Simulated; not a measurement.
# KScS2, PBE: a self-consistent calculation at fixed positions

Program: an electronic-structure code (development build), plane waves with its own PAW datasets. The cell is a known structure type with other elements put in, at an estimated volume. It was generated, and needn't be a real material.

## Input

Lengths are in Å, energies in eV and positions fractional. Keys for the starting density, mixing and convergence are left out.

```yaml
crystal:
  lattice:
    - [1.962856, 3.399763, 0.0]
    - [-1.962856, 3.399763, 0.0]
    - [-1.962856, 1.133251, 7.164947]
  atoms:
    - { symbol: K, position: [0.0, 0.0, 0.0] }
    - { symbol: Sc, position: [0.5, 0.0, 0.5] }
    - { symbol: S, position: [0.23407, 0.53186, 0.70221] }
    - { symbol: S, position: [0.76593, 0.46814, 0.29779] }
kpoints:
  mp_grid: { grid: [5, 6, 3], shift: [0.5, 0.5, 0.5] }
magnetization:
  spin_polarized: false
scf:
  occupations: { method: fermi_dirac }
  lower_state_search: "off"
hamiltonian:
  pseudopotentials: { kind: paw }
  xc: pbe
basis:
  ecutwfc: 420
```

## Result

- Free energy: -5484.7223 eV per cell, -1371.1806 eV per atom (its zero depends on the PAW datasets)
- Energy extrapolated to zero smearing: -5484.7223 eV per cell
- Valence electrons: 32
- k-points at the start of the run: 45
- Spin: not polarised

Electrons near each atom are the smooth valence density's integral over a sphere (radii in Å: K 1.40, Sc 1.40, S 1.32). The spheres may overlap, only waves up to 11 Å⁻¹ are summed, and the values aren't ionic charges.

| Atom | Electrons |
|---|---|
| K 1 | 7.88 |
| Sc 2 | 9.36 |
| S 3 | 5.35 |
| S 4 | 5.35 |

Long-wave Fourier components of the smooth valence density, as its integral over the cell times exp(-iG·r), in electrons:

| h k l | d, Å | Re | Im |
|---|---|---|---|
| 0 0 1 | 7.165 | -4.93 | 0.00 |
| 0 0 2 | 3.583 | 7.15 | 0.00 |
| 0 1 1 | 3.358 | -0.57 | 0.00 |
| 1 0 0 | 3.358 | -0.57 | 0.00 |
| 1 1 0 | 3.358 | -0.57 | 0.00 |
| 1 1 1 | 3.241 | 6.07 | 0.00 |
| 1 0 -1 | 3.241 | 6.07 | 0.00 |
| 0 1 0 | 3.241 | 6.07 | 0.00 |
| 0 1 2 | 2.873 | 15.4 | 0.00 |
| 1 0 1 | 2.873 | 15.4 | 0.00 |
| 1 1 -1 | 2.873 | 15.4 | 0.00 |
| 1 1 2 | 2.667 | 0.89 | 0.00 |
| 1 0 -2 | 2.667 | 0.89 | 0.00 |
| 0 1 -1 | 2.667 | 0.89 | 0.00 |

This state isn't known to be the ground state.
